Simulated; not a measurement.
# Mg6Pt2, HSE06: a self-consistent calculation at fixed positions

Program: an electronic-structure code (development build), plane waves with its own PAW datasets. The cell is strained, with displaced atoms. It was generated, and needn't be a real material.

## Input

Lengths are in Å, energies in eV and positions fractional. Keys for the starting density, mixing and convergence are left out.

```yaml
crystal:
  lattice:
    - [4.552919, 0.045296, -0.006668]
    - [-2.237232, 3.897008, -0.003976]
    - [-0.012124, -0.015348, 8.309217]
  atoms:
    - { symbol: Mg, position: [0.030179, 0.005702, 0.271754] }
    - { symbol: Mg, position: [0.029094, 0.003933, 0.755725] }
    - { symbol: Pt, position: [0.266876, 0.670246, 0.25457] }
    - { symbol: Pt, position: [0.701783, 0.335639, 0.764051] }
    - { symbol: Mg, position: [0.315117, 0.688874, 0.575207] }
    - { symbol: Mg, position: [0.614983, 0.330212, 0.108275] }
    - { symbol: Mg, position: [0.361065, 0.670256, 0.907977] }
    - { symbol: Mg, position: [0.625911, 0.329321, 0.407596] }
kpoints:
  mp_grid: { grid: [3, 3, 1], shift: [0, 0, 0] }
magnetization:
  spin_polarized: false
scf:
  occupations: { method: fermi_dirac }
hamiltonian:
  pseudopotentials: { kind: paw }
  xc: hse06
basis:
  ecutwfc: 420
```

## Result

The hybrid ran on the mesh above. Its free energy and density were then corrected to a 5×5×2 mesh, by adding the change that a PBE run showed between the two meshes.

- Free energy: -36598.4581 eV per cell, -4574.8073 eV per atom (its zero depends on the PAW datasets)
- Valence electrons: 96
- k-points at the start of the run: 5
- Spin: not polarised

Electrons near each atom are the smooth valence density's integral over a sphere (radii in Å: Mg 1.40, Pt 1.40). The spheres may overlap, only waves up to 11 Å⁻¹ are summed, and the values aren't ionic charges.

| Atom | Electrons |
|---|---|
| Mg 1 | 9.48 |
| Mg 2 | 9.21 |
| Pt 3 | 17.18 |
| Pt 4 | 17.07 |
| Mg 5 | 9.04 |
| Mg 6 | 9.08 |
| Mg 7 | 9.03 |
| Mg 8 | 9.12 |

Long-wave Fourier components of the smooth valence density, as its integral over the cell times exp(-iG·r), in electrons:

| h k l | d, Å | Re | Im |
|---|---|---|---|
| 0 0 1 | 8.309 | -0.98 | -1.63 |
| 0 0 2 | 4.155 | -30.4 | 6.37 |
| 1 0 0 | 3.971 | -9.62 | -5.99 |
| 0 1 0 | 3.919 | -11.8 | 0.16 |
| 1 -1 0 | 3.903 | -16.7 | -7.15 |
| 1 0 -1 | 3.589 | 9.63 | 2.17 |
| 1 0 1 | 3.577 | -14.4 | 2.45 |
| 0 1 -1 | 3.550 | -8.39 | -2.22 |
| 0 1 1 | 3.540 | 5.38 | -0.84 |
| 1 -1 -1 | 3.533 | 0.44 | 0.18 |
| 1 -1 1 | 3.532 | 3.18 | 0.84 |
| 1 0 -2 | 2.877 | -14.7 | -0.34 |
| 1 0 2 | 2.864 | -16.7 | 0.63 |
| 0 1 -2 | 2.856 | -8.72 | 2.19 |

This state isn't known to be the ground state.
